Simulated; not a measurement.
# Fe2F6, r2SCAN: a self-consistent calculation at fixed positions

Program: an electronic-structure code (development build), plane waves with its own PAW datasets. The cell is strained, with displaced atoms. It was generated, and needn't be a real material.

## Input

Lengths are in Å, energies in eV and positions fractional. Keys for the starting density, mixing and convergence are left out.

```yaml
crystal:
  lattice:
    - [2.578374, -4.585447, 0.003909]
    - [-2.597303, 1.513689, 4.490581]
    - [-2.603683, -4.600059, 0.016175]
  atoms:
    - { symbol: Fe, position: [0.98766, 0.031855, 0.978123] }
    - { symbol: Fe, position: [0.946335, 0.461989, 0.534179] }
    - { symbol: F, position: [0.894911, 0.242164, 0.876337] }
    - { symbol: F, position: [0.06522, 0.225199, 0.254702] }
    - { symbol: F, position: [0.538761, 0.290546, 0.622632] }
    - { symbol: F, position: [0.045554, 0.771589, 0.186393] }
    - { symbol: F, position: [0.00711, 0.818936, 0.727878] }
    - { symbol: F, position: [0.477741, 0.776655, 0.300051] }
kpoints:
  mp_grid: { grid: [5, 4, 4], shift: [0.5, 0.0, 0.5] }
magnetization:
  spin_polarized: false
scf:
  occupations: { method: fermi_dirac }
  lower_state_search: "off"
hamiltonian:
  pseudopotentials: { kind: paw }
  xc: r2scan
basis:
  ecutwfc: 500
```

## Result

- Free energy: -13826.2848 eV per cell, -1728.2856 eV per atom (its zero depends on the PAW datasets)
- Energy extrapolated to zero smearing: -13826.1037 eV per cell
- Valence electrons: 74
- k-points at the start of the run: 40
- Spin: not polarised

Electrons near each atom are the smooth valence density's integral over a sphere (radii in Å: Fe 1.40, F 0.96). The spheres may overlap, only waves up to 11 Å⁻¹ are summed, and the values aren't ionic charges.

| Atom | Electrons |
|---|---|
| Fe 1 | 17.35 |
| Fe 2 | 16.26 |
| F 3 | 6.84 |
| F 4 | 6.71 |
| F 5 | 6.80 |
| F 6 | 6.68 |
| F 7 | 6.75 |
| F 8 | 6.70 |

Long-wave Fourier components of the smooth valence density, as its integral over the cell times exp(-iG·r), in electrons:

| h k l | d, Å | Re | Im |
|---|---|---|---|
| 0 1 0 | 4.488 | 4.40 | -5.99 |
| 1 0 1 | 4.353 | 2.47 | 2.51 |
| 0 0 1 | 4.280 | -0.42 | 1.33 |
| 1 -1 0 | 4.273 | -1.06 | 0.39 |
| 1 -1 1 | 3.786 | 32.2 | 7.11 |
| 0 1 1 | 3.766 | 33.6 | -1.61 |
| 1 0 0 | 3.739 | 34.1 | 4.94 |
| 1 1 1 | 2.720 | 11.1 | 6.82 |
| 1 -2 0 | 2.698 | 12.4 | 3.99 |
| 0 1 -1 | 2.692 | 13.2 | 1.85 |
| 1 0 2 | 2.643 | 8.76 | 7.91 |
| 2 -1 1 | 2.630 | 7.61 | -0.20 |
| 1 -1 -1 | 2.591 | 8.31 | 8.87 |
| 0 2 1 | 2.320 | -3.85 | -3.74 |

This state isn't known to be the ground state.
